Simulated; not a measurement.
# Mg2Ag2Ca, r2SCAN: a self-consistent calculation at fixed positions

Program: an electronic-structure code (development build), plane waves with its own PAW datasets. The cell is a known structure type with other elements put in, then strained and with its atoms displaced. It was generated, and needn't be a real material.

## Input

Lengths are in Å, energies in eV and positions fractional. Keys for the starting density, mixing and convergence are left out.

```yaml
crystal:
  lattice:
    - [2.278018, 3.841848, 0.050888]
    - [-2.228117, 3.813038, 0.070264]
    - [-0.031461, 0.113572, 7.221617]
  atoms:
    - { symbol: Mg, position: [0.307184, 0.362824, 0.628096] }
    - { symbol: Mg, position: [0.656714, 0.660089, 0.370002] }
    - { symbol: Ag, position: [0.327321, 0.332764, 0.24322] }
    - { symbol: Ag, position: [0.660278, 0.678316, 0.760824] }
    - { symbol: Ca, position: [0.997248, 0.991291, 0.997659] }
kpoints:
  mp_grid: { grid: [5, 5, 3], shift: [0.5, 0.0, 0.0] }
magnetization:
  spin_polarized: false
scf:
  occupations: { method: fermi_dirac }
  lower_state_search: "off"
hamiltonian:
  pseudopotentials: { kind: paw }
  xc: r2scan
basis:
  ecutwfc: 500
```

## Result

- Free energy: -20882.5862 eV per cell, -4176.5172 eV per atom (its zero depends on the PAW datasets)
- Energy extrapolated to zero smearing: -20882.5581 eV per cell
- Valence electrons: 68
- k-points at the start of the run: 38
- Spin: not polarised

Electrons near each atom are the smooth valence density's integral over a sphere (radii in Å: Mg 1.40, Ag 1.40, Ca 1.40). The spheres may overlap, only waves up to 11 Å⁻¹ are summed, and the values aren't ionic charges.

| Atom | Electrons |
|---|---|
| Mg 1 | 8.92 |
| Mg 2 | 8.92 |
| Ag 3 | 18.15 |
| Ag 4 | 18.15 |
| Ca 5 | 8.37 |

Long-wave Fourier components of the smooth valence density, as its integral over the cell times exp(-iG·r), in electrons:

| h k l | d, Å | Re | Im |
|---|---|---|---|
| 0 0 1 | 7.219 | -2.01 | 0.03 |
| 1 0 0 | 3.905 | -15.2 | -1.27 |
| 0 1 0 | 3.861 | -16.4 | 1.51 |
| 1 1 0 | 3.826 | -15.9 | 0.13 |
| 0 0 2 | 3.609 | -22.6 | 0.90 |
| 1 0 1 | 3.447 | -4.27 | 1.27 |
| 0 1 1 | 3.438 | -4.14 | 0.64 |
| 1 1 1 | 3.425 | 23.4 | 0.08 |
| 1 0 -1 | 3.423 | 24.2 | 0.67 |
| 0 1 -1 | 3.371 | 26.8 | -0.07 |
| 1 1 -1 | 3.337 | -3.64 | 0.45 |
| 0 1 2 | 2.668 | 3.18 | 0.53 |
| 1 1 2 | 2.668 | 31.4 | 0.86 |
| 1 0 2 | 2.662 | 2.84 | -1.08 |

This state isn't known to be the ground state.
